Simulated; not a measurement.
# LuN6OsBa2, PBE: a self-consistent calculation at fixed positions

Program: an electronic-structure code (development build), plane waves with its own PAW datasets. The cell is a known structure type with other elements put in, then strained and with its atoms displaced. It was generated, and needn't be a real material.

## Input

Lengths are in Å, energies in eV and positions fractional. Keys for the starting density, mixing and convergence are left out.

```yaml
crystal:
  lattice:
    - [0.181855, 4.161041, 4.167863]
    - [4.36585, 0.113069, 4.236649]
    - [4.390084, 4.254061, 0.088835]
  atoms:
    - { symbol: Lu, position: [0.992746, 0.005613, 0.984694] }
    - { symbol: "N", position: [0.748136, 0.260736, 0.258014] }
    - { symbol: "N", position: [0.257308, 0.731882, 0.263845] }
    - { symbol: "N", position: [0.251735, 0.739247, 0.725361] }
    - { symbol: "N", position: [0.74309, 0.267207, 0.720048] }
    - { symbol: "N", position: [0.267588, 0.255957, 0.731919] }
    - { symbol: "N", position: [0.724286, 0.737221, 0.282698] }
    - { symbol: Os, position: [0.505331, 0.495661, 0.493089] }
    - { symbol: Ba, position: [0.242029, 0.236157, 0.272447] }
    - { symbol: Ba, position: [0.761165, 0.753235, 0.731754] }
kpoints:
  mp_grid: { grid: [4, 4, 4], shift: [0.0, 0.5, 0.0] }
magnetization:
  spin_polarized: false
scf:
  occupations: { method: fermi_dirac }
  lower_state_search: "off"
hamiltonian:
  pseudopotentials: { kind: paw }
  xc: pbe
basis:
  ecutwfc: 420
```

## Result

- Free energy: -40320.6110 eV per cell, -4032.0611 eV per atom (its zero depends on the PAW datasets)
- Energy extrapolated to zero smearing: -40320.4852 eV per cell
- Valence electrons: 91
- k-points at the start of the run: 32
- Spin: not polarised

Electrons near each atom are the smooth valence density's integral over a sphere (radii in Å: Lu 1.40, N 1.02, Os 1.40, Ba 1.40). The spheres may overlap, only waves up to 11 Å⁻¹ are summed, and the values aren't ionic charges.

| Atom | Electrons |
|---|---|
| Lu 1 | 23.39 |
| N 2 | 4.73 |
| N 3 | 4.74 |
| N 4 | 4.73 |
| N 5 | 4.85 |
| N 6 | 4.77 |
| N 7 | 4.81 |
| Os 8 | 15.63 |
| Ba 9 | 7.43 |
| Ba 10 | 7.43 |

Long-wave Fourier components of the smooth valence density, as its integral over the cell times exp(-iG·r), in electrons:

| h k l | d, Å | Re | Im |
|---|---|---|---|
| 1 1 1 | 4.992 | 6.51 | 1.69 |
| 0 0 1 | 4.855 | 3.58 | 1.49 |
| 0 1 0 | 4.818 | 7.38 | -1.08 |
| 1 0 0 | 4.716 | 7.86 | 1.32 |
| 0 1 1 | 4.281 | 29.0 | 1.65 |
| 1 1 0 | 4.156 | 29.1 | -0.49 |
| 1 0 1 | 4.147 | 28.8 | 3.07 |
| 1 1 2 | 3.054 | 26.5 | 2.50 |
| 1 2 1 | 3.039 | 26.6 | 1.99 |
| 2 1 1 | 2.941 | 25.5 | 2.45 |
| 0 1 -1 | 2.930 | 25.6 | -2.56 |
| 1 0 -1 | 2.928 | 25.6 | -1.98 |
| 1 -1 0 | 2.909 | 25.3 | 0.62 |
| 1 2 2 | 2.631 | 9.30 | 1.93 |

This state isn't known to be the ground state.
